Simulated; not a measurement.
# Ru2Ge2Yb, PBE: a self-consistent calculation at fixed positions

Program: an electronic-structure code (development build), plane waves with its own PAW datasets. The cell is a crystal's, with a point defect. It was generated, and needn't be a real material.

## Input

Lengths are in Å, energies in eV and positions fractional. Keys for the starting density, mixing and convergence are left out.

```yaml
crystal:
  lattice:
    - [-0.001872, 4.239505, -0.005935]
    - [4.279458, -0.001872, -0.00944]
    - [2.149757, 2.125709, -4.933318]
  atoms:
    - { symbol: Ru, position: [0.369461, 0.377373, 0.258474] }
    - { symbol: Ge, position: [0.635199, 0.640091, 0.754752] }
    - { symbol: Ge, position: [0.76036, 0.236688, 0.507445] }
    - { symbol: Ru, position: [0.257956, 0.743464, 0.478891] }
    - { symbol: Yb, position: [0.97249, 0.976664, 0.006798] }
kpoints:
  mp_grid: { grid: [5, 5, 4], shift: [0.5, 0.0, 0.5] }
magnetization:
  spin_polarized: false
scf:
  occupations: { method: fermi_dirac }
  lower_state_search: "off"
hamiltonian:
  pseudopotentials: { kind: paw }
  xc: pbe
basis:
  ecutwfc: 420
```

## Result

- Free energy: -34142.8823 eV per cell, -6828.5765 eV per atom (its zero depends on the PAW datasets)
- Energy extrapolated to zero smearing: -34142.7776 eV per cell
- Valence electrons: 84
- k-points at the start of the run: 50
- Spin: not polarised

Electrons near each atom are the smooth valence density's integral over a sphere (radii in Å: Ru 1.40, Ge 1.40, Yb 1.40). The spheres may overlap, only waves up to 11 Å⁻¹ are summed, and the values aren't ionic charges.

| Atom | Electrons |
|---|---|
| Ru 1 | 15.56 |
| Ge 2 | 13.38 |
| Ge 3 | 13.33 |
| Ru 4 | 15.42 |
| Yb 5 | 22.02 |

Long-wave Fourier components of the smooth valence density, as its integral over the cell times exp(-iG·r), in electrons:

| h k l | d, Å | Re | Im |
|---|---|---|---|
| 0 0 1 | 4.926 | -4.91 | -3.26 |
| 0 1 1 | 3.931 | 3.81 | 3.48 |
| 0 1 0 | 3.919 | 3.49 | 3.84 |
| 1 0 1 | 3.898 | -0.29 | 4.66 |
| 1 0 0 | 3.890 | 3.28 | 2.15 |
| 1 -1 0 | 3.013 | 16.6 | 3.56 |
| 1 1 1 | 3.010 | 15.7 | 1.41 |
| 0 1 2 | 2.611 | 24.2 | -2.00 |
| 1 0 2 | 2.600 | 29.8 | 0.37 |
| 0 1 -1 | 2.600 | 25.5 | 3.52 |
| 1 0 -1 | 2.592 | 28.7 | 3.24 |
| 1 1 2 | 2.575 | 32.4 | 5.27 |
| 1 -1 -1 | 2.572 | 31.2 | -2.30 |
| 1 -1 1 | 2.569 | 31.6 | -1.03 |

This state isn't known to be the ground state.
